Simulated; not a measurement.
# Th8Mg16, PBE: a self-consistent calculation at fixed positions

Program: an electronic-structure code (development build), plane waves with its own PAW datasets. The cell is disordered. It was generated, and needn't be a real material.

## Input

Lengths are in Å, energies in eV and positions fractional. Keys for the starting density, mixing and convergence are left out.

```yaml
crystal:
  lattice:
    - [7.763143, 0.033622, 1.087511]
    - [1.553245, 8.531046, -1.215177]
    - [0.323648, -2.446303, 11.357947]
  atoms:
    - { symbol: Th, position: [0.77525, 0.616754, 0.197708] }
    - { symbol: Th, position: [0.230152, 0.304441, 0.961943] }
    - { symbol: Th, position: [0.641668, 0.99281, 0.818245] }
    - { symbol: Th, position: [0.272116, 0.799782, 0.955698] }
    - { symbol: Th, position: [0.26453, 0.83096, 0.466939] }
    - { symbol: Th, position: [0.54213, 0.35478, 0.719999] }
    - { symbol: Th, position: [0.094402, 0.188206, 0.226158] }
    - { symbol: Th, position: [0.838409, 0.568223, 0.602506] }
    - { symbol: Mg, position: [0.433083, 0.885472, 0.203765] }
    - { symbol: Mg, position: [0.268294, 0.615868, 0.184315] }
    - { symbol: Mg, position: [0.7299, 0.204437, 0.422515] }
    - { symbol: Mg, position: [0.938305, 0.08698, 0.977144] }
    - { symbol: Mg, position: [0.655697, 0.827902, 0.495926] }
    - { symbol: Mg, position: [0.691185, 0.708692, 0.949872] }
    - { symbol: Mg, position: [0.724868, 0.354837, 0.946081] }
    - { symbol: Mg, position: [0.02694, 0.234328, 0.742062] }
    - { symbol: Mg, position: [0.065582, 0.84083, 0.73381] }
    - { symbol: Mg, position: [0.140118, 0.524332, 0.749462] }
    - { symbol: Mg, position: [0.576784, 0.510396, 0.413226] }
    - { symbol: Mg, position: [0.292109, 0.211997, 0.535155] }
    - { symbol: Mg, position: [0.766883, 0.963605, 0.148439] }
    - { symbol: Mg, position: [0.86765, 0.043005, 0.571978] }
    - { symbol: Mg, position: [0.232992, 0.456825, 0.429859] }
    - { symbol: Mg, position: [0.982515, 0.897629, 0.307713] }
kpoints:
  mp_grid: { grid: [3, 3, 2], shift: [0.5, 0.5, 0.0] }
magnetization:
  spin_polarized: false
scf:
  occupations: { method: fermi_dirac }
  lower_state_search: "off"
hamiltonian:
  pseudopotentials: { kind: paw }
  xc: pbe
basis:
  ecutwfc: 420
```

## Result

- Free energy: -136637.4132 eV per cell, -5693.2255 eV per atom (its zero depends on the PAW datasets)
- Energy extrapolated to zero smearing: -136636.9713 eV per cell
- Valence electrons: 256
- k-points at the start of the run: 10
- Spin: not polarised

Electrons near each atom are the smooth valence density's integral over a sphere (radii in Å: Th 1.40, Mg 1.40). The spheres may overlap, only waves up to 11 Å⁻¹ are summed, and the values aren't ionic charges.

| Atom | Electrons |
|---|---|
| Th 1 | 8.48 |
| Th 2 | 8.48 |
| Th 3 | 8.51 |
| Th 4 | 8.47 |
| Th 5 | 8.54 |
| Th 6 | 8.53 |
| Th 7 | 8.48 |
| Th 8 | 8.50 |
| Mg 9 | 9.00 |
| Mg 10 | 8.93 |
| Mg 11 | 8.99 |
| Mg 12 | 9.08 |
| Mg 13 | 9.02 |
| Mg 14 | 8.93 |
| Mg 15 | 8.99 |
| Mg 16 | 8.97 |
| Mg 17 | 9.00 |
| Mg 18 | 9.04 |
| Mg 19 | 9.01 |
| Mg 20 | 8.93 |
| Mg 21 | 8.96 |
| Mg 22 | 9.10 |
| Mg 23 | 8.98 |
| Mg 24 | 9.10 |

Long-wave Fourier components of the smooth valence density, as its integral over the cell times exp(-iG·r), in electrons:

| h k l | d, Å | Re | Im |
|---|---|---|---|
| 0 0 1 | 10.648 | -8.66 | 3.44 |
| 0 1 0 | 8.024 | 8.93 | 5.69 |
| 0 1 -1 | 7.992 | -14.3 | 10.8 |
| 1 0 0 | 7.525 | 16.5 | 9.57 |
| 1 0 1 | 6.955 | 0.38 | 10.6 |
| 1 1 0 | 6.259 | 14.2 | 2.70 |
| 1 1 -1 | 5.638 | 10.2 | -7.30 |
| 1 0 -1 | 5.566 | 6.35 | -7.38 |
| 0 1 1 | 5.501 | 24.7 | -3.45 |
| 0 1 -2 | 5.470 | -6.58 | -1.78 |
| 1 -1 1 | 5.332 | 3.80 | 2.87 |
| 0 0 2 | 5.324 | 7.19 | 7.40 |
| 1 1 1 | 5.182 | -10.2 | -16.9 |
| 1 -1 0 | 4.947 | 18.5 | 26.1 |

This state isn't known to be the ground state.
